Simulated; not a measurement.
# Cd6Lu2, PBE: a self-consistent calculation at fixed positions

Program: an electronic-structure code (development build), plane waves with its own PAW datasets. The cell is a slab in vacuum. It was generated, and needn't be a real material.

## Input

Lengths are in Å, energies in eV and positions fractional. Keys for the starting density, mixing and convergence are left out.

```yaml
crystal:
  lattice:
    - [6.153409, 0.0, 0.0]
    - [0.181842, 4.782041, 0.0]
    - [0.0, 0.0, 17.679206]
  atoms:
    - { symbol: Cd, position: [0.001599, 0.711775, 0.124245] }
    - { symbol: Cd, position: [0.627656, 0.114938, 0.237126] }
    - { symbol: Cd, position: [0.247235, 0.219917, 0.039483] }
    - { symbol: Cd, position: [0.395458, 0.646365, 0.309319] }
    - { symbol: Lu, position: [0.466668, 0.779987, 0.132276] }
    - { symbol: Lu, position: [0.187389, 0.17629, 0.233276] }
    - { symbol: Cd, position: [0.839162, 0.630797, 0.289116] }
    - { symbol: Cd, position: [0.748395, 0.324095, 0.039413] }
kpoints:
  mp_grid: { grid: [3, 4, 1], shift: [0.0, 0.0, 0.0] }
magnetization:
  spin_polarized: false
scf:
  occupations: { method: fermi_dirac }
  lower_state_search: "off"
hamiltonian:
  pseudopotentials: { kind: paw }
  xc: pbe
basis:
  ecutwfc: 420
```

## Result

- Free energy: -78989.0737 eV per cell, -9873.6342 eV per atom (its zero depends on the PAW datasets)
- Energy extrapolated to zero smearing: -78988.9905 eV per cell
- Valence electrons: 170
- k-points at the start of the run: 7
- Spin: not polarised

Electrons near each atom are the smooth valence density's integral over a sphere (radii in Å: Cd 1.40, Lu 1.40). The spheres may overlap, only waves up to 11 Å⁻¹ are summed, and the values aren't ionic charges.

| Atom | Electrons |
|---|---|
| Cd 1 | 18.79 |
| Cd 2 | 18.96 |
| Cd 3 | 18.68 |
| Cd 4 | 18.78 |
| Lu 5 | 22.91 |
| Lu 6 | 22.87 |
| Cd 7 | 18.76 |
| Cd 8 | 18.66 |

Long-wave Fourier components of the smooth valence density, as its integral over the cell times exp(-iG·r), in electrons:

| h k l | d, Å | Re | Im |
|---|---|---|---|
| 0 0 1 | 17.679 | 61.0 | -123 |
| 0 0 2 | 8.840 | -41.1 | -46.7 |
| 1 0 0 | 6.149 | -12.4 | -8.32 |
| 0 0 3 | 5.893 | 12.8 | 9.07 |
| 1 0 1 | 5.808 | -5.79 | 7.18 |
| 1 0 -1 | 5.808 | 7.46 | -15.3 |
| 1 0 2 | 5.048 | 1.38 | 1.38 |
| 1 0 -2 | 5.048 | 14.5 | 3.54 |
| 0 1 0 | 4.782 | -4.08 | 1.22 |
| 0 1 1 | 4.616 | 17.5 | -15.9 |
| 0 1 -1 | 4.616 | -9.40 | -15.2 |
| 0 0 4 | 4.420 | 26.0 | -40.3 |
| 1 0 3 | 4.255 | -2.86 | 4.18 |
| 1 0 -3 | 4.255 | 1.17 | 9.58 |

This state isn't known to be the ground state.
